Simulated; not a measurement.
# MnRh, a composed functional: a self-consistent calculation at fixed positions

Program: an electronic-structure code (development build), plane waves with its own PAW datasets. The cell is a known structure type with other elements put in, then strained and with its atoms displaced. It was generated, and needn't be a real material.

## Input

Lengths are in Å, energies in eV and positions fractional. Keys for the starting density, mixing and convergence are left out.

```yaml
crystal:
  lattice:
    - [-0.07367, 2.396823, 2.412097]
    - [2.315093, -0.016948, 2.355375]
    - [2.365065, 2.390072, -0.06692]
  atoms:
    - { symbol: Mn, position: [0.992311, 0.972645, 0.03039] }
    - { symbol: Rh, position: [0.507021, 0.489474, 0.508097] }
kpoints:
  mp_grid: { grid: [6, 7, 6], shift: [0.0, 0.5, 0.0] }
magnetization:
  spin_polarized: false
scf:
  occupations: { method: fermi_dirac }
  lower_state_search: "off"
hamiltonian:
  pseudopotentials: { kind: paw }
  xc: { exchange: r2scan, correlation: pbesol }
basis:
  ecutwfc: 500
```

## Result

- Free energy: -10328.7032 eV per cell, -5164.3516 eV per atom (its zero depends on the PAW datasets)
- Energy extrapolated to zero smearing: -10328.6207 eV per cell
- Valence electrons: 32
- k-points at the start of the run: 128
- Spin: not polarised

Electrons near each atom are the smooth valence density's integral over a sphere (radii in Å: Mn 1.40, Rh 1.40). The spheres may overlap, only waves up to 11 Å⁻¹ are summed, and the values aren't ionic charges.

| Atom | Electrons |
|---|---|
| Mn 1 | 15.00 |
| Rh 2 | 16.60 |

Long-wave Fourier components of the smooth valence density, as its integral over the cell times exp(-iG·r), in electrons:

| h k l | d, Å | Re | Im |
|---|---|---|---|
| 1 0 0 | 2.822 | -0.16 | 0.94 |
| 0 0 1 | 2.811 | -0.31 | -1.40 |
| 0 1 0 | 2.734 | -0.19 | 1.04 |
| 1 1 1 | 2.708 | -0.04 | 0.57 |
| 1 1 0 | 2.415 | 17.3 | 2.13 |
| 1 0 1 | 2.402 | 17.3 | -2.07 |
| 0 1 1 | 2.374 | 17.2 | -0.04 |
| 1 0 -1 | 1.738 | 11.4 | 1.55 |
| 0 1 -1 | 1.707 | 10.9 | 2.81 |
| 2 1 1 | 1.699 | 11.2 | 0.12 |
| 1 -1 0 | 1.697 | 11.1 | -1.31 |
| 1 1 2 | 1.680 | 10.9 | -1.37 |
| 1 2 1 | 1.651 | 10.6 | 1.37 |
| 1 1 -1 | 1.475 | 1.06 | 1.76 |

This state isn't known to be the ground state.
